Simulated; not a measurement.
# OsHf, r2SCAN: a self-consistent calculation at fixed positions

Program: an electronic-structure code (development build), plane waves with its own PAW datasets. The cell is a known structure type with other elements put in, then strained and with its atoms displaced. It was generated, and needn't be a real material.

## Input

Lengths are in Å, energies in eV and positions fractional. Keys for the starting density, mixing and convergence are left out.

```yaml
crystal:
  lattice:
    - [3.328066, 0.035409, -0.006716]
    - [0.035409, 3.326967, -0.002344]
    - [-0.006716, -0.002344, 3.335651]
  atoms:
    - { symbol: Os, position: [0.535103, 0.477959, 0.453711] }
    - { symbol: Hf, position: [0.990624, 0.97295, 0.04883] }
kpoints:
  mp_grid: { grid: [5, 5, 5], shift: [0.0, 0.5, 0.5] }
magnetization:
  spin_polarized: false
scf:
  occupations: { method: fermi_dirac }
  lower_state_search: "off"
hamiltonian:
  pseudopotentials: { kind: paw }
  xc: r2scan
basis:
  ecutwfc: 500
```

## Result

- Free energy: -27131.7175 eV per cell, -13565.8587 eV per atom (its zero depends on the PAW datasets)
- Energy extrapolated to zero smearing: -27131.7122 eV per cell
- Valence electrons: 42
- k-points at the start of the run: 63
- Spin: not polarised

Electrons near each atom are the smooth valence density's integral over a sphere (radii in Å: Os 1.40, Hf 1.40). The spheres may overlap, only waves up to 11 Å⁻¹ are summed, and the values aren't ionic charges.

| Atom | Electrons |
|---|---|
| Os 1 | 14.88 |
| Hf 2 | 24.11 |

Long-wave Fourier components of the smooth valence density, as its integral over the cell times exp(-iG·r), in electrons:

| h k l | d, Å | Re | Im |
|---|---|---|---|
| 0 0 1 | 3.336 | 8.05 | -8.59 |
| 1 0 0 | 3.328 | 8.67 | 3.34 |
| 0 1 0 | 3.326 | 8.29 | 1.75 |
| 1 1 0 | 2.378 | 20.8 | 2.72 |
| 1 0 -1 | 2.361 | 19.2 | 1.85 |
| 0 1 -1 | 2.357 | 19.4 | 5.57 |
| 0 1 1 | 2.354 | 20.3 | 0.83 |
| 1 0 1 | 2.351 | 20.6 | -3.05 |
| 1 -1 0 | 2.328 | 20.2 | -3.88 |
| 1 1 -1 | 1.940 | 5.68 | 7.70 |
| 1 1 1 | 1.933 | 7.03 | -1.89 |
| 1 -1 -1 | 1.911 | 7.63 | 4.99 |
| 1 -1 1 | 1.907 | 5.93 | -4.34 |
| 0 0 2 | 1.668 | 10.6 | -3.59 |

This state isn't known to be the ground state.
